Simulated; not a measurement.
# Sr2F2Zn2P2, a composed functional: a self-consistent calculation at fixed positions

Program: an electronic-structure code (development build), plane waves with its own PAW datasets. The cell is strained, with displaced atoms. It was generated, and needn't be a real material.

## Input

Lengths are in Å, energies in eV and positions fractional. Keys for the starting density, mixing and convergence are left out.

```yaml
crystal:
  lattice:
    - [4.129319, 0.058105, -0.032566]
    - [0.058105, 4.041481, 0.024245]
    - [-0.072792, 0.054193, 8.835609]
  atoms:
    - { symbol: Sr, position: [0.242471, 0.242661, 0.351989] }
    - { symbol: Sr, position: [0.75128, 0.748559, 0.658711] }
    - { symbol: F, position: [0.250197, 0.758844, 0.500735] }
    - { symbol: F, position: [0.749198, 0.243075, 0.498031] }
    - { symbol: Zn, position: [0.250784, 0.754247, 0.997519] }
    - { symbol: Zn, position: [0.741517, 0.257818, 0.999252] }
    - { symbol: P, position: [0.748572, 0.744913, 0.162565] }
    - { symbol: P, position: [0.24222, 0.264618, 0.834355] }
kpoints:
  mp_grid: { grid: [4, 5, 2], shift: [0.0, 0.0, 0.5] }
magnetization:
  spin_polarized: false
scf:
  occupations: { method: gaussian, width: 0.2407 }
  lower_state_search: "off"
hamiltonian:
  pseudopotentials: { kind: paw }
  xc: { exchange: { b88: 0.65, slater: 0.35 }, correlation: pbesol }
basis:
  ecutwfc: 420
```

## Result

- Free energy: -16710.0950 eV per cell, -2088.7619 eV per atom (its zero depends on the PAW datasets)
- Energy extrapolated to zero smearing: -16710.0939 eV per cell
- Valence electrons: 68
- k-points at the start of the run: 20
- Spin: not polarised

Electrons near each atom are the smooth valence density's integral over a sphere (radii in Å: Sr 1.40, F 0.96, Zn 1.40, P 1.39). The spheres may overlap, only waves up to 11 Å⁻¹ are summed, and the values aren't ionic charges.

| Atom | Electrons |
|---|---|
| Sr 1 | 8.09 |
| Sr 2 | 8.05 |
| F 3 | 6.72 |
| F 4 | 6.72 |
| Zn 5 | 11.33 |
| Zn 6 | 11.33 |
| P 7 | 4.55 |
| P 8 | 4.57 |

Long-wave Fourier components of the smooth valence density, as its integral over the cell times exp(-iG·r), in electrons:

| h k l | d, Å | Re | Im |
|---|---|---|---|
| 0 0 1 | 8.834 | 3.62 | 0.56 |
| 0 0 2 | 4.417 | 24.8 | 0.76 |
| 1 0 0 | 4.128 | -0.13 | -0.01 |
| 0 1 0 | 4.040 | 0.25 | 0.01 |
| 1 0 -1 | 3.763 | 4.01 | 0.41 |
| 1 0 1 | 3.716 | -5.27 | 0.31 |
| 0 1 1 | 3.692 | -6.16 | -0.02 |
| 0 1 -1 | 3.657 | 3.92 | 0.77 |
| 1 0 -2 | 3.041 | -12.8 | -0.80 |
| 0 1 2 | 3.000 | 12.3 | -0.36 |
| 1 0 2 | 2.991 | 11.2 | -0.27 |
| 0 1 -2 | 2.963 | -11.2 | -0.67 |
| 0 0 3 | 2.945 | 11.1 | -0.62 |
| 1 1 0 | 2.929 | 15.1 | -0.70 |

This state isn't known to be the ground state.
